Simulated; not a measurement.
# Sn2Lu2Au2, PBE: a self-consistent calculation at fixed positions

Program: an electronic-structure code (development build), plane waves with its own PAW datasets. The cell is strained, with displaced atoms. It was generated, and needn't be a real material.

## Input

Lengths are in Å, energies in eV and positions fractional. Keys for the starting density, mixing and convergence are left out.

```yaml
crystal:
  lattice:
    - [-3.188821, 0.011689, 3.170557]
    - [3.212545, -0.016004, 3.194282]
    - [-0.027692, 6.368355, -0.004315]
  atoms:
    - { symbol: Sn, position: [0.982679, 0.956563, 0.984772] }
    - { symbol: Sn, position: [0.474675, 0.474241, 0.497997] }
    - { symbol: Lu, position: [0.029143, 0.97532, 0.52089] }
    - { symbol: Lu, position: [0.48577, 0.485581, 0.003137] }
    - { symbol: Au, position: [0.015238, 0.517915, 0.258004] }
    - { symbol: Au, position: [0.514097, 0.963888, 0.778293] }
kpoints:
  mp_grid: { grid: [4, 4, 3], shift: [0.0, 0.0, 0.5] }
magnetization:
  spin_polarized: false
scf:
  occupations: { method: fermi_dirac }
  lower_state_search: "off"
hamiltonian:
  pseudopotentials: { kind: paw }
  xc: pbe
basis:
  ecutwfc: 420
```

## Result

- Free energy: -67814.7475 eV per cell, -11302.4579 eV per atom (its zero depends on the PAW datasets)
- Energy extrapolated to zero smearing: -67814.7375 eV per cell
- Valence electrons: 116
- k-points at the start of the run: 26
- Spin: not polarised

Electrons near each atom are the smooth valence density's integral over a sphere (radii in Å: Sn 1.40, Lu 1.40, Au 1.40). The spheres may overlap, only waves up to 11 Å⁻¹ are summed, and the values aren't ionic charges.

| Atom | Electrons |
|---|---|
| Sn 1 | 12.59 |
| Sn 2 | 12.49 |
| Lu 3 | 23.07 |
| Lu 4 | 23.13 |
| Au 5 | 18.23 |
| Au 6 | 18.33 |

Long-wave Fourier components of the smooth valence density, as the integral over the cell of the density times exp(-iG·r), in electrons:

| h k l | d, Å | Re | Im |
|---|---|---|---|
| 0 0 1 | 6.368 | 2.29 | 3.26 |
| 0 1 0 | 4.530 | -0.73 | 7.63 |
| 1 0 0 | 4.497 | -0.21 | -6.25 |
| 0 1 -1 | 3.704 | -13.9 | -30.7 |
| 1 0 1 | 3.682 | -24.0 | -18.5 |
| 0 1 1 | 3.679 | -18.3 | 30.4 |
| 1 0 -1 | 3.664 | -19.6 | 27.6 |
| 1 -1 0 | 3.200 | 27.7 | -3.74 |
| 0 0 2 | 3.184 | 28.2 | 2.04 |
| 1 1 0 | 3.182 | 27.2 | 9.44 |
| 1 -1 1 | 2.870 | -3.14 | 8.01 |
| 1 -1 -1 | 2.850 | 2.36 | 1.79 |
| 1 1 -1 | 2.848 | -5.43 | 0.98 |
| 1 1 1 | 2.845 | 2.00 | 5.94 |

This state isn't known to be the ground state.
